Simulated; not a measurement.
# Cu2O4ISr, PBE +U with spin-orbit coupling: a self-consistent calculation at fixed positions

Program: an electronic-structure code (development build), plane waves with its own PAW datasets. The cell is a known structure type with other elements put in, at an estimated volume. It was generated, and needn't be a real material.

## Input

Lengths are in Å, energies in eV and positions fractional. Keys for the starting density, mixing and convergence are left out.

```yaml
crystal:
  lattice:
    - [3.668755, 0.0, 0.0]
    - [0.0, 3.668755, 0.0]
    - [0.0, 0.0, 8.939232]
  atoms:
    - { symbol: Cu, position: [0.5, 0.5, 0.7386], spin: 1, spin_axis: [1.0, 0.0, 0.0] }
    - { symbol: Cu, position: [0.5, 0.5, 0.2614], spin: 1, spin_axis: [1.0, 0.0, 0.0] }
    - { symbol: O, position: [0.5, 0.0, 0.855] }
    - { symbol: O, position: [0.0, 0.5, 0.855] }
    - { symbol: O, position: [0.5, 0.0, 0.145] }
    - { symbol: O, position: [0.0, 0.5, 0.145] }
    - { symbol: I, position: [0.0, 0.0, 0.5] }
    - { symbol: Sr, position: [0.0, 0.0, 0.0] }
kpoints:
  mp_grid: { grid: [5, 5, 2], shift: [0.5, 0.5, 0.0] }
magnetization:
  noncollinear: true
  spin_orbit: true
scf:
  occupations: { method: fermi_dirac }
hamiltonian:
  pseudopotentials: { kind: paw_fr }
  xc: pbe
  hubbard:
    sites: [{ species: Cu, l: d, u_eff: 2.56 }]
    projectors: all-electron-ortho-atomic
basis:
  ecutwfc: 420
```

## Result

- Free energy: -26572.1521 eV per cell, -3321.5190 eV per atom (its zero depends on the PAW datasets)
- Energy extrapolated to zero smearing: -26572.0533 eV per cell
- Valence electrons: 89
- k-points at the start of the run: 18
- Spin: spinor wavefunctions
- Total spin moment of the cell: about (4.4, 0.0, 0.0) μB

Electrons near each atom are the smooth valence density's integral over a sphere (radii in Å: Cu 1.40, O 0.95, I 1.40, Sr 1.40). The spheres may overlap, only waves up to 11 Å⁻¹ are summed, and the values aren't ionic charges. The spin moments are the program's own, under a smooth weight round each atom that overlaps its neighbours', so an atom can show some of a neighbour's spin and they needn't add up to the total.

| Atom | Electrons | Spin moment (x, y, z), μB |
|---|---|---|
| Cu 1 | 18.34 | 0.50, 0.00, 0.00 |
| Cu 2 | 18.34 | 0.50, 0.00, 0.00 |
| O 3 | 5.52 | 0.78, 0.00, 0.00 |
| O 4 | 5.52 | 0.78, 0.00, 0.00 |
| O 5 | 5.52 | 0.78, 0.00, 0.00 |
| O 6 | 5.52 | 0.78, 0.00, 0.00 |
| I 7 | 14.92 | 0.09, 0.00, 0.00 |
| Sr 8 | 8.65 | 0.17, 0.00, 0.00 |

Eigenvalues of the Hubbard occupation matrices (spin and orbital together):

- Cu 1 3d: 0.70 0.95 0.95 0.98 0.98 0.99 0.99 0.99 1.00 1.00
- Cu 2 3d: 0.70 0.95 0.95 0.98 0.98 0.99 0.99 0.99 1.00 1.00

Long-wave Fourier components of the smooth valence density, as its integral over the cell times exp(-iG·r), in electrons:

| h k l | d, Å | Re | Im |
|---|---|---|---|
| 0 0 1 | 8.939 | 4.85 | 0.00 |
| 0 0 2 | 4.470 | -18.1 | 0.00 |
| 0 1 0 | 3.669 | -13.6 | 0.00 |
| 1 0 0 | 3.669 | -13.6 | 0.00 |
| 0 1 1 | 3.394 | -3.49 | 0.00 |
| 0 1 -1 | 3.394 | -3.49 | 0.00 |
| 1 0 1 | 3.394 | -3.49 | 0.00 |
| 1 0 -1 | 3.394 | -3.49 | 0.00 |
| 0 0 3 | 2.980 | -15.3 | 0.00 |
| 0 1 2 | 2.836 | 41.9 | 0.00 |
| 0 1 -2 | 2.836 | 41.9 | 0.00 |
| 1 0 2 | 2.836 | 41.9 | 0.00 |
| 1 0 -2 | 2.836 | 41.9 | 0.00 |
| 1 1 0 | 2.594 | 23.8 | 0.00 |

This state isn't known to be the ground state.
